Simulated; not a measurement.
# Cu4Au4Sn2, r2SCAN: a self-consistent calculation at fixed positions

Program: an electronic-structure code (development build), plane waves with its own PAW datasets. The cell is a known structure type with other elements put in, at an estimated volume. It was generated, and needn't be a real material.

## Input

Lengths are in Å, energies in eV and positions fractional. Keys for the starting density, mixing and convergence are left out.

```yaml
crystal:
  lattice:
    - [7.246384, 0.0, 0.0]
    - [0.0, 7.246384, 0.0]
    - [0.0, 0.0, 3.448658]
  atoms:
    - { symbol: Cu, position: [0.1733, 0.6733, 0.5] }
    - { symbol: Cu, position: [0.3267, 0.1733, 0.5] }
    - { symbol: Cu, position: [0.8267, 0.3267, 0.5] }
    - { symbol: Cu, position: [0.6733, 0.8267, 0.5] }
    - { symbol: Au, position: [0.62284, 0.12284, 0.0] }
    - { symbol: Au, position: [0.87716, 0.62284, 0.0] }
    - { symbol: Au, position: [0.37716, 0.87716, 0.0] }
    - { symbol: Au, position: [0.12284, 0.37716, 0.0] }
    - { symbol: Sn, position: [0.0, 0.0, 0.0] }
    - { symbol: Sn, position: [0.5, 0.5, 0.0] }
kpoints:
  mp_grid: { grid: [3, 3, 5], shift: [0.0, 0.0, 0.0] }
magnetization:
  spin_polarized: false
scf:
  occupations: { method: gaussian, width: 0.0243 }
  lower_state_search: "off"
hamiltonian:
  pseudopotentials: { kind: paw }
  xc: r2scan
basis:
  ecutwfc: 500
```

## Result

- Free energy: -91255.0119 eV per cell, -9125.5012 eV per atom (its zero depends on the PAW datasets)
- Energy extrapolated to zero smearing: -91255.0112 eV per cell
- Valence electrons: 180
- k-points at the start of the run: 9
- Spin: not polarised

Electrons near each atom are the smooth valence density's integral over a sphere (radii in Å: Cu 1.40, Au 1.40, Sn 1.40). The spheres may overlap, only waves up to 11 Å⁻¹ are summed, and the values aren't ionic charges.

| Atom | Electrons |
|---|---|
| Cu 1 | 18.31 |
| Cu 2 | 18.31 |
| Cu 3 | 18.31 |
| Cu 4 | 18.31 |
| Au 5 | 17.99 |
| Au 6 | 17.99 |
| Au 7 | 17.99 |
| Au 8 | 17.99 |
| Sn 9 | 12.16 |
| Sn 10 | 12.16 |

Long-wave Fourier components of the smooth valence density, as its integral over the cell times exp(-iG·r), in electrons:

| h k l | d, Å | Re | Im |
|---|---|---|---|
| 1 1 0 | 5.124 | -25.0 | 0.00 |
| 1 -1 0 | 5.124 | -25.0 | 0.00 |
| 0 2 0 | 3.623 | -15.7 | 0.00 |
| 2 0 0 | 3.623 | -15.7 | 0.00 |
| 0 0 1 | 3.449 | 8.71 | 0.00 |
| 1 2 0 | 3.241 | -8.96 | 0.00 |
| 1 -2 0 | 3.241 | 8.96 | 0.00 |
| 2 1 0 | 3.241 | 8.96 | 0.00 |
| 2 -1 0 | 3.241 | -8.96 | 0.00 |
| 1 1 1 | 2.861 | 4.81 | 0.00 |
| 1 1 -1 | 2.861 | 4.81 | 0.00 |
| 1 -1 1 | 2.861 | 4.81 | 0.00 |
| 1 -1 -1 | 2.861 | 4.81 | 0.00 |
| 2 2 0 | 2.562 | 31.5 | 0.00 |

This state isn't known to be the ground state.
